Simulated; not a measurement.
# NiAu2H2, r2SCAN +U with spin-orbit coupling: a self-consistent calculation at fixed positions

Program: an electronic-structure code (development build), plane waves with its own PAW datasets. The cell is a known structure type with other elements put in, at an estimated volume. It was generated, and needn't be a real material.

## Input

Lengths are in Å, energies in eV and positions fractional. Keys for the starting density, mixing and convergence are left out.

```yaml
crystal:
  lattice:
    - [3.705385, 0.0, 0.0]
    - [-1.852692, 3.208959, 0.0]
    - [0.0, 0.0, 5.458297]
  atoms:
    - { symbol: Ni, position: [0.0, 0.0, 0.0], spin: 2, spin_axis: [0.0, 0.0, 1.0] }
    - { symbol: Au, position: [0.3333, 0.6667, 0.2153] }
    - { symbol: Au, position: [0.6667, 0.3333, 0.7847] }
    - { symbol: H, position: [0.3333, 0.6667, 0.4537] }
    - { symbol: H, position: [0.6667, 0.3333, 0.5463] }
kpoints:
  mp_grid: { grid: [6, 6, 4], shift: [0.0, 0.0, 0.0] }
magnetization:
  noncollinear: true
  spin_orbit: true
scf:
  occupations: { method: fermi_dirac, width: 0.04 }
hamiltonian:
  pseudopotentials: { kind: paw_fr }
  xc: r2scan
  hubbard:
    projectors: all-electron-ortho-atomic
    sites: [{ species: Ni, l: d, u_eff: 4.7 }]
basis:
  ecutwfc: 500
```

## Result

- Free energy: -32146.0752 eV per cell, -6429.2150 eV per atom (its zero depends on the PAW datasets)
- Energy extrapolated to zero smearing: -32146.0721 eV per cell
- Valence electrons: 58
- k-points at the start of the run: 47
- Spin: spinor wavefunctions
- Total spin moment of the cell: about (0.0, 0.0, 1.1) μB

Electrons near each atom are the smooth valence density's integral over a sphere (radii in Å: Ni 1.38, Au 1.40, H 0.66). The spheres may overlap, only waves up to 11 Å⁻¹ are summed, and the values aren't ionic charges. The spin moments are the program's own, under a smooth weight round each atom that overlaps its neighbours', so an atom can show some of a neighbour's spin and they needn't add up to the total.

| Atom | Electrons | Spin moment (x, y, z), μB |
|---|---|---|
| Ni 1 | 18.02 | 0.00, 0.00, 0.91 |
| Au 2 | 18.31 | 0.00, 0.00, 0.04 |
| Au 3 | 18.31 | 0.00, 0.00, 0.04 |
| H 4 | 1.04 | 0.00, 0.00, 0.02 |
| H 5 | 1.04 | 0.00, 0.00, 0.02 |

Eigenvalues of the Hubbard occupation matrices (spin and orbital together):

- Ni 1 3d: 0.08 0.93 0.95 0.96 0.97 0.98 0.98 0.98 0.99 0.99

Long-wave Fourier components of the smooth valence density, as its integral over the cell times exp(-iG·r), in electrons:

| h k l | d, Å | Re | Im |
|---|---|---|---|
| 0 0 1 | 5.458 | 21.6 | 0.00 |
| 1 0 0 | 3.209 | 1.03 | 0.00 |
| 0 1 0 | 3.209 | 1.03 | 0.00 |
| 1 -1 0 | 3.209 | 1.02 | 0.00 |
| 1 0 1 | 2.766 | -7.28 | 0.00 |
| 1 0 -1 | 2.766 | 29.9 | 0.00 |
| 0 1 1 | 2.766 | 29.9 | 0.00 |
| 0 1 -1 | 2.766 | -7.28 | 0.00 |
| 1 -1 1 | 2.766 | 30.0 | 0.00 |
| 1 -1 -1 | 2.766 | -7.28 | 0.00 |
| 0 0 2 | 2.729 | -5.42 | 0.00 |
| 0 1 2 | 2.079 | 22.3 | 0.00 |
| 0 1 -2 | 2.079 | 12.4 | 0.00 |
| 1 0 2 | 2.079 | 12.4 | 0.00 |

This state isn't known to be the ground state.
